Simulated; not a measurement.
# Na3CrSe2Mg2Sb2, r2SCAN: a self-consistent calculation at fixed positions

Program: an electronic-structure code (development build), plane waves with its own PAW datasets. The cell is a stack of two films. It was generated, and needn't be a real material.

## Input

Lengths are in Å, energies in eV and positions fractional. Keys for the starting density, mixing and convergence are left out.

```yaml
crystal:
  lattice:
    - [4.127511, 0.069022, -0.066363]
    - [0.12915, 7.779444, 0.066249]
    - [-0.136269, 0.072704, 8.635224]
  atoms:
    - { symbol: Na, position: [0.244351, 0.488624, 0.171385] }
    - { symbol: Cr, position: [0.269932, 0.951822, 0.186452] }
    - { symbol: Se, position: [0.715581, 0.726137, 0.190179] }
    - { symbol: Se, position: [0.652971, 0.147587, 0.115649] }
    - { symbol: Mg, position: [0.545786, 0.661624, 0.749135] }
    - { symbol: Mg, position: [0.033681, 0.7028, 0.507202] }
    - { symbol: Na, position: [0.575173, 0.295305, 0.489518] }
    - { symbol: Na, position: [0.123629, 0.007885, 0.799239] }
    - { symbol: Sb, position: [0.573147, 0.89492, 0.504999] }
    - { symbol: Sb, position: [0.130064, 0.442775, 0.806338] }
kpoints:
  mp_grid: { grid: [5, 3, 2], shift: [0.5, 0.0, 0.0] }
magnetization:
  spin_polarized: false
scf:
  occupations: { method: fermi_dirac, width: 0.0107 }
  lower_state_search: "off"
hamiltonian:
  pseudopotentials: { kind: paw }
  xc: r2scan
basis:
  ecutwfc: 500
```

## Result

- Free energy: -35656.0360 eV per cell, -3565.6036 eV per atom (its zero depends on the PAW datasets)
- Energy extrapolated to zero smearing: -35656.0326 eV per cell
- Valence electrons: 123
- k-points at the start of the run: 16
- Spin: not polarised

Electrons near each atom are the smooth valence density's integral over a sphere (radii in Å: Na 1.40, Cr 1.40, Se 1.40, Mg 1.40, Sb 1.40). The spheres may overlap, only waves up to 11 Å⁻¹ are summed, and the values aren't ionic charges.

| Atom | Electrons |
|---|---|
| Na 1 | 8.27 |
| Cr 2 | 13.02 |
| Se 3 | 15.04 |
| Se 4 | 15.00 |
| Mg 5 | 9.04 |
| Mg 6 | 9.14 |
| Na 7 | 8.16 |
| Na 8 | 8.18 |
| Sb 9 | 13.34 |
| Sb 10 | 13.14 |

Long-wave Fourier components of the smooth valence density, as its integral over the cell times exp(-iG·r), in electrons:

| h k l | d, Å | Re | Im |
|---|---|---|---|
| 0 0 1 | 8.631 | 1.71 | -12.9 |
| 0 1 0 | 7.775 | 7.24 | 18.0 |
| 0 1 1 | 5.829 | 3.74 | -28.2 |
| 0 1 -1 | 5.726 | -5.23 | 2.93 |
| 0 0 2 | 4.316 | -16.0 | -25.5 |
| 1 0 0 | 4.124 | -14.9 | 0.53 |
| 0 2 0 | 3.888 | 2.34 | 0.44 |
| 0 1 2 | 3.802 | 14.2 | -18.6 |
| 1 0 -1 | 3.769 | -6.43 | -18.9 |
| 0 1 -2 | 3.745 | 3.85 | 1.63 |
| 1 1 0 | 3.695 | -15.0 | 6.76 |
| 1 0 1 | 3.675 | 17.5 | 6.94 |
| 1 -1 0 | 3.594 | -6.56 | 4.18 |
| 0 2 1 | 3.568 | 10.9 | -4.80 |

This state isn't known to be the ground state.
